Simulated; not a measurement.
# SrCuO3, HSE06: a self-consistent calculation at fixed positions

Program: an electronic-structure code (development build), plane waves with its own PAW datasets. The cell is a known structure type with other elements put in, at an estimated volume. It was generated, and needn't be a real material.

## Input

Lengths are in Å, energies in eV and positions fractional. Keys for the starting density, mixing and convergence are left out.

```yaml
crystal:
  lattice:
    - [3.91126436, 0.0, 0.0]
    - [0.0, 3.91126436, 0.0]
    - [0.0, 0.0, 3.91126436]
  atoms:
    - { symbol: Sr, position: [0.0, 0.0, 0.0] }
    - { symbol: Cu, position: [0.5, 0.5, 0.5], spin: 1.0 }
    - { symbol: O, position: [0.5, 0.5, 0.0] }
    - { symbol: O, position: [0.0, 0.5, 0.5] }
    - { symbol: O, position: [0.5, 0.0, 0.5] }
kpoints:
  mp_grid: { grid: [5, 5, 5], shift: [0, 0, 0] }
magnetization:
  spin_polarized: true
scf:
  occupations: { method: fermi_dirac }
hamiltonian:
  pseudopotentials: { kind: paw }
  xc: hse06
basis:
  ecutwfc: 420
```

## Result

- Free energy: -11870.4570 eV per cell, -2374.0914 eV per atom (its zero depends on the PAW datasets)
- Energy extrapolated to zero smearing: -11870.4426 eV per cell
- Valence electrons: 47
- k-points at the start of the run: 10
- Spin: collinear, with every site's spin moment under 0.01 μB

Electrons near each atom are the smooth valence density's integral over a sphere (radii in Å: Sr 1.40, Cu 1.40, O 0.95). The spheres may overlap, only waves up to 11 Å⁻¹ are summed, and the values aren't ionic charges.

| Atom | Electrons |
|---|---|
| Sr 1 | 8.00 |
| Cu 2 | 19.37 |
| O 3 | 5.59 |
| O 4 | 5.59 |
| O 5 | 5.59 |

Long-wave Fourier components of the smooth valence density, as its integral over the cell times exp(-iG·r), in electrons:

| h k l | d, Å | Re | Im |
|---|---|---|---|
| 0 0 1 | 3.911 | -14.8 | 0.00 |
| 0 1 0 | 3.911 | -14.8 | 0.00 |
| 1 0 0 | 3.911 | -14.8 | 0.00 |
| 0 1 1 | 2.766 | 13.7 | 0.00 |
| 0 1 -1 | 2.766 | 13.7 | 0.00 |
| 1 0 1 | 2.766 | 13.7 | 0.00 |
| 1 0 -1 | 2.766 | 13.7 | 0.00 |
| 1 1 0 | 2.766 | 13.7 | 0.00 |
| 1 -1 0 | 2.766 | 13.7 | 0.00 |
| 1 1 1 | 2.258 | 1.14 | 0.00 |
| 1 1 -1 | 2.258 | 1.14 | 0.00 |
| 1 -1 1 | 2.258 | 1.14 | 0.00 |
| 1 -1 -1 | 2.258 | 1.14 | 0.00 |
| 0 0 2 | 1.956 | 21.9 | 0.00 |

This state isn't known to be the ground state.
